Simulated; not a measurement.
# CoBaO3, BLYP: a self-consistent calculation at fixed positions

Program: an electronic-structure code (development build), plane waves with its own PAW datasets. The cell is a known structure type with other elements put in, at an estimated volume. It was generated, and needn't be a real material.

## Input

Lengths are in Å, energies in eV and positions fractional. Keys for the starting density, mixing and convergence are left out.

```yaml
crystal:
  lattice:
    - [-2.82540765, 0.0, 2.83681488]
    - [0.0, -3.93880865, 0.0]
    - [2.82540765, 0.0, 2.83681488]
  atoms:
    - { symbol: Co, position: [0.0, 0.0, 0.0] }
    - { symbol: Ba, position: [0.517, 0.5, 0.517] }
    - { symbol: O, position: [0.021, 0.5, 0.021] }
    - { symbol: O, position: [0.031, 0.0, 0.539] }
    - { symbol: O, position: [0.539, 0.0, 0.031] }
kpoints:
  mp_grid: { grid: [5, 5, 5], shift: [0.5, 0.5, 0.5] }
magnetization:
  spin_polarized: false
scf:
  occupations: { method: methfessel_paxton, width: 0.0672 }
  lower_state_search: "off"
hamiltonian:
  pseudopotentials: { kind: paw }
  xc: blyp
basis:
  ecutwfc: 420
```

## Result

- Free energy: -12811.3646 eV per cell, -2562.2729 eV per atom (its zero depends on the PAW datasets)
- Energy extrapolated to zero smearing: -12811.3633 eV per cell
- Valence electrons: 45
- k-points at the start of the run: 27
- Spin: not polarised

Electrons near each atom are the smooth valence density's integral over a sphere (radii in Å: Co 1.39, Ba 1.40, O 0.95). The spheres may overlap, only waves up to 11 Å⁻¹ are summed, and the values aren't ionic charges.

| Atom | Electrons |
|---|---|
| Co 1 | 17.22 |
| Ba 2 | 7.43 |
| O 3 | 5.60 |
| O 4 | 5.61 |
| O 5 | 5.61 |

Long-wave Fourier components of the smooth valence density, as its integral over the cell times exp(-iG·r), in electrons:

| h k l | d, Å | Re | Im |
|---|---|---|---|
| 1 0 0 | 4.004 | 13.8 | 0.15 |
| 0 0 1 | 4.004 | 13.8 | 0.15 |
| 0 1 0 | 3.939 | 13.7 | 0.00 |
| 1 0 1 | 2.837 | 11.4 | 1.95 |
| 1 0 -1 | 2.825 | 10.7 | 0.00 |
| 0 1 1 | 2.808 | 10.8 | 0.48 |
| 0 1 -1 | 2.808 | 10.8 | -0.48 |
| 1 1 0 | 2.808 | 10.8 | 0.48 |
| 1 -1 0 | 2.808 | 10.8 | 0.48 |
| 1 1 1 | 2.302 | -1.04 | 4.43 |
| 1 -1 1 | 2.302 | -1.04 | 4.43 |
| 1 1 -1 | 2.296 | -1.86 | 0.00 |
| 1 -1 -1 | 2.296 | -1.86 | 0.00 |
| 2 0 0 | 2.002 | 18.8 | -3.55 |

This state isn't known to be the ground state.
